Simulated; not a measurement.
# Se4In2Zn, r2SCAN: a self-consistent calculation at fixed positions

Program: an electronic-structure code (development build), plane waves with its own PAW datasets. The cell is a slab in vacuum. It was generated, and needn't be a real material.

## Input

Lengths are in Å, energies in eV and positions fractional. Keys for the starting density, mixing and convergence are left out.

```yaml
crystal:
  lattice:
    - [5.744799, 0.0, 0.0]
    - [-0.077568, -5.950459, 0.0]
    - [0.0, 0.0, 21.6904663]
  atoms:
    - { symbol: Se, position: [0.456886, 0.038648, 0.39187724] }
    - { symbol: Se, position: [0.427044, 0.556561, 0.54283499] }
    - { symbol: Se, position: [0.936245, 0.588249, 0.40317157] }
    - { symbol: Se, position: [8.0e-05, 0.077969, 0.54078995] }
    - { symbol: In, position: [0.71466, 0.825029, 0.60812276] }
    - { symbol: Zn, position: [0.193071, 0.836472, 0.46722713] }
    - { symbol: In, position: [0.714564, 0.315573, 0.47691286] }
kpoints:
  mp_grid: { grid: [3, 3, 1], shift: [0.5, 0.5, 0.0] }
magnetization:
  spin_polarized: false
scf:
  occupations: { method: fermi_dirac }
  lower_state_search: "off"
hamiltonian:
  pseudopotentials: { kind: paw }
  xc: r2scan
efield:
  axis: 3
  dipole_correction: true
basis:
  ecutwfc: 500
```

## Result

- Free energy: -36463.0219 eV per cell, -5209.0031 eV per atom (its zero depends on the PAW datasets)
- Energy extrapolated to zero smearing: -36462.9165 eV per cell
- Valence electrons: 102
- k-points at the start of the run: 5
- Spin: not polarised

Electrons near each atom are the smooth valence density's integral over a sphere (radii in Å: Se 1.40, In 1.40, Zn 1.40). The spheres may overlap, only waves up to 11 Å⁻¹ are summed, and the values aren't ionic charges.

| Atom | Electrons |
|---|---|
| Se 1 | 14.75 |
| Se 2 | 14.98 |
| Se 3 | 14.85 |
| Se 4 | 15.07 |
| In 5 | 11.31 |
| Zn 6 | 11.18 |
| In 7 | 11.39 |

Long-wave Fourier components of the smooth valence density, as the integral over the cell of the density times exp(-iG·r), in electrons:

| h k l | d, Å | Re | Im |
|---|---|---|---|
| 0 0 1 | 21.691 | -90.3 | -7.10 |
| 0 0 2 | 10.845 | 60.3 | 10.3 |
| 0 0 3 | 7.230 | -24.8 | -7.52 |
| 0 1 0 | 5.950 | 6.99 | 11.2 |
| 1 0 0 | 5.744 | -0.20 | 6.52 |
| 0 1 1 | 5.738 | -8.04 | -7.92 |
| 0 1 -1 | 5.738 | -1.89 | -8.83 |
| 1 0 1 | 5.553 | -5.55 | -4.83 |
| 1 0 -1 | 5.553 | 3.61 | -3.69 |
| 0 0 4 | 5.423 | -3.12 | -0.34 |
| 0 1 2 | 5.217 | 4.04 | 0.38 |
| 0 1 -2 | 5.217 | -3.74 | 2.16 |
| 1 0 2 | 5.076 | 9.83 | 0.27 |
| 1 0 -2 | 5.076 | -2.55 | -2.77 |

This state isn't known to be the ground state.
